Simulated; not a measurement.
# Mn2Ge2O6, PBE: a self-consistent calculation at fixed positions

Program: an electronic-structure code (development build), plane waves with its own PAW datasets. The cell is strained, with displaced atoms. It was generated, and needn't be a real material.

## Input

Lengths are in Å, energies in eV and positions fractional. Keys for the starting density, mixing and convergence are left out.

```yaml
crystal:
  lattice:
    - [4.983294, 0.062902, -0.057738]
    - [-2.437173, 4.280737, 0.003725]
    - [-2.528462, 1.378302, 4.806043]
  atoms:
    - { symbol: Mn, position: [0.380482, 0.649001, 0.096765] }
    - { symbol: Mn, position: [0.617547, 0.356855, 0.887255] }
    - { symbol: Ge, position: [0.166169, 0.844871, 0.459927] }
    - { symbol: Ge, position: [0.831659, 0.139836, 0.531802] }
    - { symbol: O, position: [0.546965, 0.781, 0.73155] }
    - { symbol: O, position: [0.211824, 0.029714, 0.727719] }
    - { symbol: O, position: [0.966951, 0.440888, 0.724633] }
    - { symbol: O, position: [0.442919, 0.199025, 0.274697] }
    - { symbol: O, position: [0.792809, 0.963442, 0.263842] }
    - { symbol: O, position: [0.037386, 0.557247, 0.266133] }
kpoints:
  mp_grid: { grid: [4, 4, 4], shift: [0.5, 0.5, 0.0] }
magnetization:
  spin_polarized: false
scf:
  occupations: { method: methfessel_paxton, width: 0.014 }
  lower_state_search: "off"
hamiltonian:
  pseudopotentials: { kind: paw }
  xc: pbe
basis:
  ecutwfc: 420
```

## Result

- Free energy: -19787.1907 eV per cell, -1978.7191 eV per atom (its zero depends on the PAW datasets)
- Energy extrapolated to zero smearing: -19787.1905 eV per cell
- Valence electrons: 94
- k-points at the start of the run: 32
- Spin: not polarised

Electrons near each atom are the smooth valence density's integral over a sphere (radii in Å: Mn 1.40, Ge 1.40, O 0.95). The spheres may overlap, only waves up to 11 Å⁻¹ are summed, and the values aren't ionic charges.

| Atom | Electrons |
|---|---|
| Mn 1 | 14.45 |
| Mn 2 | 14.46 |
| Ge 3 | 14.48 |
| Ge 4 | 14.22 |
| O 5 | 5.76 |
| O 6 | 5.75 |
| O 7 | 5.71 |
| O 8 | 5.76 |
| O 9 | 5.75 |
| O 10 | 5.72 |

Long-wave Fourier components of the smooth valence density, as its integral over the cell times exp(-iG·r), in electrons:

| h k l | d, Å | Re | Im |
|---|---|---|---|
| 0 0 1 | 4.784 | -6.63 | 0.36 |
| 1 0 0 | 4.143 | -3.91 | -0.53 |
| 0 1 0 | 4.141 | 1.57 | 1.22 |
| 1 -1 -1 | 4.106 | -0.24 | -0.09 |
| 1 0 -1 | 3.770 | -14.5 | 0.88 |
| 0 1 1 | 3.677 | -12.5 | -0.84 |
| 1 -1 0 | 3.645 | -15.0 | 0.29 |
| 0 1 -1 | 2.773 | -29.8 | 1.73 |
| 1 -1 -2 | 2.765 | -30.1 | 2.30 |
| 1 0 1 | 2.737 | -28.4 | -1.47 |
| 1 1 0 | 2.517 | 24.8 | 0.36 |
| 2 -1 -1 | 2.491 | 24.5 | -1.21 |
| 1 -2 -1 | 2.463 | 24.3 | -1.31 |
| 1 0 -2 | 2.426 | 8.09 | 0.13 |

This state isn't known to be the ground state.
